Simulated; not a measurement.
# LiMgO6H2, PBE: a self-consistent calculation at fixed positions

Program: an electronic-structure code (development build), plane waves with its own PAW datasets. The cell is a known structure type with other elements put in, then strained and with its atoms displaced. It was generated, and needn't be a real material.

## Input

Lengths are in Å, energies in eV and positions fractional. Keys for the starting density, mixing and convergence are left out.

```yaml
crystal:
  lattice:
    - [4.522891, 0.042769, 0.026889]
    - [-2.224407, 3.806852, 0.0151]
    - [-2.219107, 1.291459, 5.046648]
  atoms:
    - { symbol: Li, position: [0.491488, 0.51493, 0.485019] }
    - { symbol: Mg, position: [0.997201, 0.010801, 0.993848] }
    - { symbol: O, position: [0.10339, 0.450533, 0.769392] }
    - { symbol: O, position: [0.538823, 0.882252, 0.766483] }
    - { symbol: O, position: [0.115223, 0.904725, 0.775434] }
    - { symbol: O, position: [0.447499, 0.103258, 0.227378] }
    - { symbol: O, position: [0.887105, 0.549023, 0.221422] }
    - { symbol: O, position: [0.87374, 0.094674, 0.226855] }
    - { symbol: H, position: [0.256387, 0.735516, 0.7804] }
    - { symbol: H, position: [0.721544, 0.261467, 0.212436] }
kpoints:
  mp_grid: { grid: [5, 5, 4], shift: [0.0, 0.0, 0.5] }
magnetization:
  spin_polarized: false
scf:
  occupations: { method: fermi_dirac, width: 0.0136 }
  lower_state_search: "off"
hamiltonian:
  pseudopotentials: { kind: paw }
  xc: pbe
basis:
  ecutwfc: 420
```

## Result

- Free energy: -5547.3181 eV per cell, -554.7318 eV per atom (its zero depends on the PAW datasets)
- Energy extrapolated to zero smearing: -5547.3163 eV per cell
- Valence electrons: 51
- k-points at the start of the run: 50
- Spin: not polarised

Electrons near each atom are the smooth valence density's integral over a sphere (radii in Å: Li 1.40, Mg 1.40, O 0.95, H 0.66). The spheres may overlap, only waves up to 11 Å⁻¹ are summed, and the values aren't ionic charges.

| Atom | Electrons |
|---|---|
| Li 1 | 2.31 |
| Mg 2 | 11.73 |
| O 3 | 5.59 |
| O 4 | 5.53 |
| O 5 | 5.52 |
| O 6 | 5.57 |
| O 7 | 5.56 |
| O 8 | 5.51 |
| H 9 | 1.19 |
| H 10 | 1.21 |

Long-wave Fourier components of the smooth valence density, as its integral over the cell times exp(-iG·r), in electrons:

| h k l | d, Å | Re | Im |
|---|---|---|---|
| 0 0 1 | 5.050 | 11.1 | 0.18 |
| 1 0 0 | 3.817 | 11.2 | 0.09 |
| 1 -1 -1 | 3.740 | 11.5 | -0.29 |
| 0 1 0 | 3.698 | 12.1 | 0.01 |
| 1 0 -1 | 3.461 | -0.30 | -0.51 |
| 1 -1 0 | 3.444 | -0.15 | 0.78 |
| 0 1 1 | 3.436 | 0.66 | -0.53 |
| 1 0 1 | 2.750 | 18.7 | 1.07 |
| 1 -1 -2 | 2.700 | 17.6 | -0.61 |
| 0 1 -1 | 2.673 | 17.0 | -0.76 |
| 0 0 2 | 2.525 | -14.0 | 0.21 |
| 0 1 2 | 2.393 | -1.59 | -0.13 |
| 1 -1 1 | 2.387 | -1.26 | 0.08 |
| 1 0 -2 | 2.379 | -1.34 | -0.27 |

This state isn't known to be the ground state.
